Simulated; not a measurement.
# Se8Sm4Pd2Cs2, PBE: a self-consistent calculation at fixed positions

Program: an electronic-structure code (development build), plane waves with its own PAW datasets. The cell is a slab in vacuum. It was generated, and needn't be a real material.

## Input

Lengths are in Å, energies in eV and positions fractional. Keys for the starting density, mixing and convergence are left out.

```yaml
crystal:
  lattice:
    - [4.319461, 0.0, 0.0]
    - [0.008025, -14.705173, 0.0]
    - [0.0, 0.0, 19.470022]
  atoms:
    - { symbol: Se, position: [0.522736, 0.397659, 0.22283] }
    - { symbol: Se, position: [0.031757, 0.879469, 0.237224] }
    - { symbol: Se, position: [0.999288, 0.603165, 0.225059] }
    - { symbol: Se, position: [0.51848, 0.11031, 0.215312] }
    - { symbol: Sm, position: [0.572732, 0.93747, 0.11822], spin: 5.0 }
    - { symbol: Sm, position: [0.958603, 0.439168, 0.309709], spin: -5.0 }
    - { symbol: Sm, position: [0.980741, 0.049953, 0.314667], spin: 5.0 }
    - { symbol: Sm, position: [0.468778, 0.572507, 0.132471], spin: -5.0 }
    - { symbol: Pd, position: [0.096841, 0.739153, 0.158155], spin: -1.0 }
    - { symbol: Pd, position: [0.506425, 0.23802, 0.282336], spin: -1.0 }
    - { symbol: Se, position: [0.476436, 0.766213, 0.088457] }
    - { symbol: Se, position: [0.037935, 0.239259, 0.350554] }
    - { symbol: Cs, position: [0.537265, 0.740899, 0.327629] }
    - { symbol: Cs, position: [0.053831, 0.243754, 0.120128] }
    - { symbol: Se, position: [0.042316, 0.012734, 0.031389] }
    - { symbol: Se, position: [0.070185, 0.490455, 0.020233] }
kpoints:
  mp_grid: { grid: [4, 2, 1], shift: [0.0, 0.0, 0.0] }
magnetization:
  spin_polarized: true
scf:
  occupations: { method: fermi_dirac }
hamiltonian:
  pseudopotentials: { kind: paw }
  xc: pbe
basis:
  ecutwfc: 420
```

## Result

- Free energy: -102032.6041 eV per cell, -6377.0378 eV per atom (its zero depends on the PAW datasets)
- Energy extrapolated to zero smearing: -102032.0482 eV per cell
- Valence electrons: 246
- k-points at the start of the run: 6
- Spin: collinear

Electrons near each atom are the smooth valence density's integral over a sphere (radii in Å: Se 1.40, Sm 1.40, Pd 1.40, Cs 1.40). The spheres may overlap, only waves up to 11 Å⁻¹ are summed, and the values aren't ionic charges. The spin moments are the program's own, from other spheres that don't overlap.

| Atom | Electrons | Spin moment, μB |
|---|---|---|
| Se 1 | 15.15 | 0.07 |
| Se 2 | 15.02 | -0.07 |
| Se 3 | 15.24 | 0.06 |
| Se 4 | 15.20 | -0.05 |
| Sm 5 | 13.70 | 5.31 |
| Sm 6 | 13.81 | -5.52 |
| Sm 7 | 13.73 | 5.62 |
| Sm 8 | 13.69 | -5.38 |
| Pd 9 | 17.55 | 0.00 |
| Pd 10 | 17.42 | 0.02 |
| Se 11 | 15.33 | -0.02 |
| Se 12 | 15.07 | 0.01 |
| Cs 13 | 6.69 | 0.00 |
| Cs 14 | 6.69 | 0.00 |
| Se 15 | 14.89 | -0.31 |
| Se 16 | 14.73 | 0.52 |

Long-wave Fourier components of the smooth valence density, as its integral over the cell times exp(-iG·r), in electrons:

| h k l | d, Å | Re | Im |
|---|---|---|---|
| 0 0 1 | 19.470 | 64.2 | -186 |
| 0 1 0 | 14.705 | 1.81 | 0.64 |
| 0 1 1 | 11.734 | -5.14 | 34.0 |
| 0 1 -1 | 11.734 | 5.37 | 35.7 |
| 0 0 2 | 9.735 | -75.1 | -46.7 |
| 0 1 2 | 8.117 | 55.0 | 18.3 |
| 0 1 -2 | 8.117 | -48.1 | 18.2 |
| 0 2 0 | 7.353 | 4.67 | -5.22 |
| 0 2 1 | 6.878 | 19.9 | 11.7 |
| 0 2 -1 | 6.878 | 30.3 | -11.3 |
| 0 0 3 | 6.490 | 13.6 | 17.5 |
| 0 1 3 | 5.938 | 31.8 | -51.6 |
| 0 1 -3 | 5.938 | -21.8 | -34.9 |
| 0 2 2 | 5.867 | 22.2 | -3.88 |

This state isn't known to be the ground state. An open f shell has many self-consistent states, and a run often ends in a higher one.
